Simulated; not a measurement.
# Li2Nb2Se6, a composed functional: a self-consistent calculation at fixed positions

Program: an electronic-structure code (development build), plane waves with its own PAW datasets. The cell is a known structure type with other elements put in, at an estimated volume. It was generated, and needn't be a real material.

## Input

Lengths are in Å, energies in eV and positions fractional. Keys for the starting density, mixing and convergence are left out.

```yaml
crystal:
  lattice:
    - [6.80286488, 0.0, 0.0]
    - [-3.40143244, 5.89146086, 0.0]
    - [-3.40143244, 1.96382062, 5.94207345]
  atoms:
    - { symbol: Li, position: [0.25, 0.75, 0.75] }
    - { symbol: Li, position: [0.75, 0.25, 0.25] }
    - { symbol: Nb, position: [0.0, 0.0, 0.0] }
    - { symbol: Nb, position: [0.5, 0.5, 0.5] }
    - { symbol: Se, position: [0.1424, 0.25, 0.2499] }
    - { symbol: Se, position: [0.75, 0.6425, 0.2499] }
    - { symbol: Se, position: [0.3575, 0.8576, 0.2499] }
    - { symbol: Se, position: [0.8576, 0.75, 0.7501] }
    - { symbol: Se, position: [0.25, 0.3575, 0.7501] }
    - { symbol: Se, position: [0.6425, 0.1424, 0.7501] }
kpoints:
  mp_grid: { grid: [3, 3, 3], shift: [0.0, 0.0, 0.0] }
magnetization:
  spin_polarized: false
scf:
  occupations: { method: cold, width: 0.1841 }
  lower_state_search: "off"
hamiltonian:
  pseudopotentials: { kind: paw }
  xc: { exchange: { b88: 0.39, slater: 0.61 }, correlation: lyp }
basis:
  ecutwfc: 420
```

## Result

- Free energy: -41718.1423 eV per cell, -4171.8142 eV per atom (its zero depends on the PAW datasets)
- Energy extrapolated to zero smearing: -41718.1514 eV per cell
- Valence electrons: 128
- k-points at the start of the run: 6
- Spin: not polarised

Electrons near each atom are the smooth valence density's integral over a sphere (radii in Å: Li 1.40, Nb 1.40, Se 1.40). The spheres may overlap, only waves up to 11 Å⁻¹ are summed, and the values aren't ionic charges.

| Atom | Electrons |
|---|---|
| Li 1 | 2.47 |
| Li 2 | 2.47 |
| Nb 3 | 11.31 |
| Nb 4 | 11.31 |
| Se 5 | 15.05 |
| Se 6 | 15.05 |
| Se 7 | 15.05 |
| Se 8 | 15.05 |
| Se 9 | 15.05 |
| Se 10 | 15.05 |

Long-wave Fourier components of the smooth valence density, as its integral over the cell times exp(-iG·r), in electrons:

| h k l | d, Å | Re | Im |
|---|---|---|---|
| 0 0 1 | 5.942 | 0.05 | 0.00 |
| 0 1 1 | 4.915 | 30.3 | 0.00 |
| 1 0 -1 | 4.915 | 30.3 | 0.00 |
| 1 -1 0 | 4.915 | 30.3 | 0.00 |
| 0 1 -1 | 3.554 | 6.13 | 0.00 |
| 1 -1 -2 | 3.554 | 6.13 | 0.00 |
| 1 0 1 | 3.554 | 6.13 | 0.00 |
| 1 -2 -1 | 3.401 | -12.7 | 0.00 |
| 1 1 0 | 3.401 | -12.7 | 0.00 |
| 2 -1 -1 | 3.401 | -12.7 | 0.00 |
| 0 0 2 | 2.971 | -55.4 | 0.00 |
| 1 1 1 | 2.952 | -48.0 | 0.00 |
| 1 -2 0 | 2.952 | -48.0 | 0.00 |
| 1 -2 -2 | 2.952 | 47.9 | 0.00 |

This state isn't known to be the ground state.
